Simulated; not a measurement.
# O2Cu2Rb2, BLYP: a self-consistent calculation at fixed positions

Program: an electronic-structure code (development build), plane waves with its own PAW datasets. The cell is a known structure type with other elements put in, at an estimated volume. It was generated, and needn't be a real material.

## Input

Lengths are in Å, energies in eV and positions fractional. Keys for the starting density, mixing and convergence are left out.

```yaml
crystal:
  lattice:
    - [5.85213992, 0.0, 0.0]
    - [2.92606996, -5.0783362, 0.0]
    - [0.0, 0.0, -5.04559775]
  atoms:
    - { symbol: O, position: [0.8739, 0.2522, 0.75] }
    - { symbol: O, position: [0.1261, 0.7478, 0.25] }
    - { symbol: Cu, position: [0.0, 0.0, 0.0] }
    - { symbol: Cu, position: [0.0, 0.0, 0.5] }
    - { symbol: Rb, position: [0.3285, 0.343, 0.75] }
    - { symbol: Rb, position: [0.6715, 0.657, 0.25] }
kpoints:
  mp_grid: { grid: [4, 4, 4], shift: [0.0, 0.5, 0.5] }
magnetization:
  spin_polarized: false
scf:
  occupations: { method: fermi_dirac }
  lower_state_search: "off"
hamiltonian:
  pseudopotentials: { kind: paw }
  xc: blyp
basis:
  ecutwfc: 420
```

## Result

- Free energy: -20967.9590 eV per cell, -3494.6598 eV per atom (its zero depends on the PAW datasets)
- Energy extrapolated to zero smearing: -20967.9587 eV per cell
- Valence electrons: 68
- k-points at the start of the run: 12
- Spin: not polarised

Electrons near each atom are the smooth valence density's integral over a sphere (radii in Å: O 0.95, Cu 1.40, Rb 1.40). The spheres may overlap, only waves up to 11 Å⁻¹ are summed, and the values aren't ionic charges.

| Atom | Electrons |
|---|---|
| O 1 | 5.68 |
| O 2 | 5.68 |
| Cu 3 | 19.32 |
| Cu 4 | 19.32 |
| Rb 5 | 7.43 |
| Rb 6 | 7.43 |

Long-wave Fourier components of the smooth valence density, as the integral over the cell of the density times exp(-iG·r), in electrons:

| h k l | d, Å | Re | Im |
|---|---|---|---|
| 0 1 0 | 5.078 | 26.7 | 0.00 |
| 1 0 0 | 5.071 | 36.0 | 0.00 |
| 1 1 0 | 5.071 | 36.0 | 0.00 |
| 0 1 1 | 3.579 | 18.5 | 0.00 |
| 0 1 -1 | 3.579 | -18.5 | 0.00 |
| 1 0 1 | 3.577 | 1.83 | 0.00 |
| 1 0 -1 | 3.577 | -1.83 | 0.00 |
| 1 1 1 | 3.577 | -1.83 | 0.00 |
| 1 1 -1 | 3.577 | 1.83 | 0.00 |
| 1 2 0 | 2.930 | 30.3 | 0.00 |
| 1 -1 0 | 2.930 | 30.3 | 0.00 |
| 2 1 0 | 2.926 | 45.5 | 0.00 |
| 0 2 0 | 2.539 | 16.2 | 0.00 |
| 2 0 0 | 2.535 | 22.8 | 0.00 |

This state isn't known to be the ground state.
